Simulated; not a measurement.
# RbHgF3, r2SCAN: a self-consistent calculation at fixed positions

Program: an electronic-structure code (development build), plane waves with its own PAW datasets. The cell is strained, with displaced atoms. It was generated, and needn't be a real material.

## Input

Lengths are in Å, energies in eV and positions fractional. Keys for the starting density, mixing and convergence are left out.

```yaml
crystal:
  lattice:
    - [4.491474, -0.03929, -0.106311]
    - [-0.03929, 4.392142, -0.053796]
    - [-0.106311, -0.053796, 4.263623]
  atoms:
    - { symbol: Rb, position: [0.998894, 0.98484, 0.002675] }
    - { symbol: Hg, position: [0.50864, 0.50333, 0.506959] }
    - { symbol: F, position: [0.001385, 0.50772, 0.525678] }
    - { symbol: F, position: [0.502018, 0.00345, 0.502872] }
    - { symbol: F, position: [0.510269, 0.508041, 0.012254] }
kpoints:
  mp_grid: { grid: [4, 4, 4], shift: [0.5, 0.5, 0.0] }
magnetization:
  spin_polarized: false
scf:
  occupations: { method: fermi_dirac }
  lower_state_search: "off"
hamiltonian:
  pseudopotentials: { kind: paw }
  xc: r2scan
basis:
  ecutwfc: 500
```

## Result

- Free energy: -19536.9150 eV per cell, -3907.3830 eV per atom (its zero depends on the PAW datasets)
- Energy extrapolated to zero smearing: -19536.9149 eV per cell
- Valence electrons: 50
- k-points at the start of the run: 32
- Spin: not polarised

Electrons near each atom are the smooth valence density's integral over a sphere (radii in Å: Rb 1.40, Hg 1.40, F 0.96). The spheres may overlap, only waves up to 11 Å⁻¹ are summed, and the values aren't ionic charges.

| Atom | Electrons |
|---|---|
| Rb 1 | 7.45 |
| Hg 2 | 18.63 |
| F 3 | 6.72 |
| F 4 | 6.73 |
| F 5 | 6.75 |

Long-wave Fourier components of the smooth valence density, as the integral over the cell of the density times exp(-iG·r), in electrons:

| h k l | d, Å | Re | Im |
|---|---|---|---|
| 1 0 0 | 4.487 | -16.1 | 1.33 |
| 0 1 0 | 4.391 | -16.0 | 1.39 |
| 0 0 1 | 4.259 | -15.9 | 1.23 |
| 1 -1 0 | 3.168 | 11.8 | -1.18 |
| 1 0 -1 | 3.167 | 11.9 | -0.93 |
| 1 1 0 | 3.109 | 11.5 | -0.65 |
| 0 1 -1 | 3.097 | 11.5 | 1.29 |
| 0 1 1 | 3.019 | 11.1 | -0.72 |
| 1 0 1 | 3.016 | 11.3 | 0.29 |
| 1 1 -1 | 2.576 | 7.44 | 0.98 |
| 1 -1 -1 | 2.562 | 7.33 | 1.10 |
| 1 -1 1 | 2.522 | 7.32 | -0.61 |
| 1 1 1 | 2.451 | 7.04 | -0.75 |
| 2 0 0 | 2.243 | 25.2 | -1.75 |

This state isn't known to be the ground state.
